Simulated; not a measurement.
# Ge6Lu6Ir4, a composed functional: a self-consistent calculation at fixed positions

Program: an electronic-structure code (development build), plane waves with its own PAW datasets. The cell is disordered. It was generated, and needn't be a real material.

## Input

Lengths are in Å, energies in eV and positions fractional. Keys for the starting density, mixing and convergence are left out.

```yaml
crystal:
  lattice:
    - [7.731227, -0.449697, 0.774869]
    - [0.802994, 6.233514, 0.798279]
    - [-0.237387, -1.114059, 6.933309]
  atoms:
    - { symbol: Ge, position: [0.628236, 0.605222, 0.612333] }
    - { symbol: Ge, position: [0.914696, 0.980484, 0.074066] }
    - { symbol: Lu, position: [0.348993, 0.912235, 0.612667] }
    - { symbol: Lu, position: [0.554902, 0.908487, 0.022892] }
    - { symbol: Lu, position: [0.205052, 0.759613, 0.212454] }
    - { symbol: Lu, position: [0.645475, 0.162514, 0.399153] }
    - { symbol: Ir, position: [0.015919, 0.070574, 0.483659] }
    - { symbol: Ir, position: [0.921785, 0.434003, 0.674055] }
    - { symbol: Ir, position: [0.846102, 0.748615, 0.37434] }
    - { symbol: Ir, position: [0.849942, 0.854922, 0.742034] }
    - { symbol: Ge, position: [0.129487, 0.668814, 0.834407] }
    - { symbol: Ge, position: [0.599433, 0.251822, 0.790518] }
    - { symbol: Ge, position: [0.236669, 0.443988, 0.559535] }
    - { symbol: Ge, position: [0.036104, 0.406003, 0.312063] }
    - { symbol: Lu, position: [0.196003, 0.225664, 0.965509] }
    - { symbol: Lu, position: [0.768984, 0.460304, 0.067043] }
kpoints:
  mp_grid: { grid: [3, 3, 3], shift: [0.0, 0.5, 0.5] }
magnetization:
  spin_polarized: false
scf:
  occupations: { method: fermi_dirac }
  lower_state_search: "off"
hamiltonian:
  pseudopotentials: { kind: paw }
  xc: { exchange: slater, correlation: lyp }
basis:
  ecutwfc: 420
```

## Result

- Free energy: -157714.6410 eV per cell, -9857.1651 eV per atom (its zero depends on the PAW datasets)
- Energy extrapolated to zero smearing: -157714.4459 eV per cell
- Valence electrons: 302
- k-points at the start of the run: 14
- Spin: not polarised

Electrons near each atom are the smooth valence density's integral over a sphere (radii in Å: Ge 1.40, Lu 1.40, Ir 1.40). The spheres may overlap, only waves up to 11 Å⁻¹ are summed, and the values aren't ionic charges.

| Atom | Electrons |
|---|---|
| Ge 1 | 13.13 |
| Ge 2 | 13.08 |
| Lu 3 | 22.96 |
| Lu 4 | 22.95 |
| Lu 5 | 23.00 |
| Lu 6 | 22.94 |
| Ir 7 | 16.04 |
| Ir 8 | 16.10 |
| Ir 9 | 16.08 |
| Ir 10 | 16.05 |
| Ge 11 | 13.20 |
| Ge 12 | 12.98 |
| Ge 13 | 13.06 |
| Ge 14 | 13.37 |
| Lu 15 | 22.87 |
| Lu 16 | 22.96 |

Long-wave Fourier components of the smooth valence density, as its integral over the cell times exp(-iG·r), in electrons:

| h k l | d, Å | Re | Im |
|---|---|---|---|
| 1 0 0 | 7.734 | 29.1 | 15.7 |
| 0 0 1 | 7.001 | -3.71 | 6.71 |
| 0 1 0 | 6.309 | 15.6 | 10.2 |
| 1 0 1 | 5.402 | 3.12 | -14.1 |
| 1 1 0 | 5.104 | -16.9 | -6.61 |
| 1 0 -1 | 5.002 | -8.68 | 13.5 |
| 0 1 -1 | 4.788 | -2.00 | 4.70 |
| 1 -1 0 | 4.698 | -36.4 | -9.73 |
| 0 1 1 | 4.591 | 5.41 | -5.15 |
| 1 1 1 | 4.158 | -7.43 | -26.8 |
| 1 1 -1 | 4.092 | -22.4 | 5.28 |
| 1 -1 1 | 4.050 | 10.6 | 12.7 |
| 2 0 0 | 3.867 | -29.5 | -29.5 |
| 1 -1 -1 | 3.767 | 1.13 | -16.4 |

This state isn't known to be the ground state.
